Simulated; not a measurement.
# Sc3Au, PBE with spin-orbit coupling: a self-consistent calculation at fixed positions

Program: an electronic-structure code (development build), plane waves with its own PAW datasets. The cell is a known structure type with other elements put in, at an estimated volume. It was generated, and needn't be a real material.

## Input

Lengths are in Å, energies in eV and positions fractional. Keys for the starting density, mixing and convergence are left out.

```yaml
crystal:
  lattice:
    - [4.410023, 0.0, 0.0]
    - [0.0, 4.410023, 0.0]
    - [0.0, 0.0, 4.410023]
  atoms:
    - { symbol: Sc, position: [0.0, 0.5, 0.5] }
    - { symbol: Sc, position: [0.5, 0.0, 0.5] }
    - { symbol: Sc, position: [0.5, 0.5, 0.0] }
    - { symbol: Au, position: [0.0, 0.0, 0.0] }
kpoints:
  mp_grid: { grid: [4, 4, 4], shift: [0.0, 0.0, 0.0] }
magnetization:
  noncollinear: true
  spin_orbit: true
scf:
  occupations: { method: fermi_dirac }
hamiltonian:
  pseudopotentials: { kind: paw_fr }
  xc: pbe
basis:
  ecutwfc: 420
```

## Result

- Free energy: -19596.0763 eV per cell, -4899.0191 eV per atom (its zero depends on the PAW datasets)
- Energy extrapolated to zero smearing: -19595.9781 eV per cell
- Valence electrons: 52
- k-points at the start of the run: 10
- Spin: spinor wavefunctions, with every site's spin moment under 0.01 μB

Electrons near each atom are the smooth valence density's integral over a sphere (radii in Å: Sc 1.40, Au 1.40). The spheres may overlap, only waves up to 11 Å⁻¹ are summed, and the values aren't ionic charges.

| Atom | Electrons |
|---|---|
| Sc 1 | 9.52 |
| Sc 2 | 9.52 |
| Sc 3 | 9.52 |
| Au 4 | 17.83 |

Long-wave Fourier components of the smooth valence density, as its integral over the cell times exp(-iG·r), in electrons:

| h k l | d, Å | Re | Im |
|---|---|---|---|
| 0 0 1 | 4.410 | 6.85 | 0.00 |
| 0 1 0 | 4.410 | 6.85 | 0.00 |
| 1 0 0 | 4.410 | 6.85 | 0.00 |
| 0 1 1 | 3.118 | 5.64 | 0.00 |
| 0 1 -1 | 3.118 | 5.64 | 0.00 |
| 1 0 1 | 3.118 | 5.64 | 0.00 |
| 1 0 -1 | 3.118 | 5.64 | 0.00 |
| 1 1 0 | 3.118 | 5.64 | 0.00 |
| 1 -1 0 | 3.118 | 5.64 | 0.00 |
| 1 1 1 | 2.546 | 25.9 | 0.00 |
| 1 1 -1 | 2.546 | 25.9 | 0.00 |
| 1 -1 1 | 2.546 | 25.9 | 0.00 |
| 1 -1 -1 | 2.546 | 25.9 | 0.00 |
| 0 0 2 | 2.205 | 22.0 | 0.00 |

This state isn't known to be the ground state.
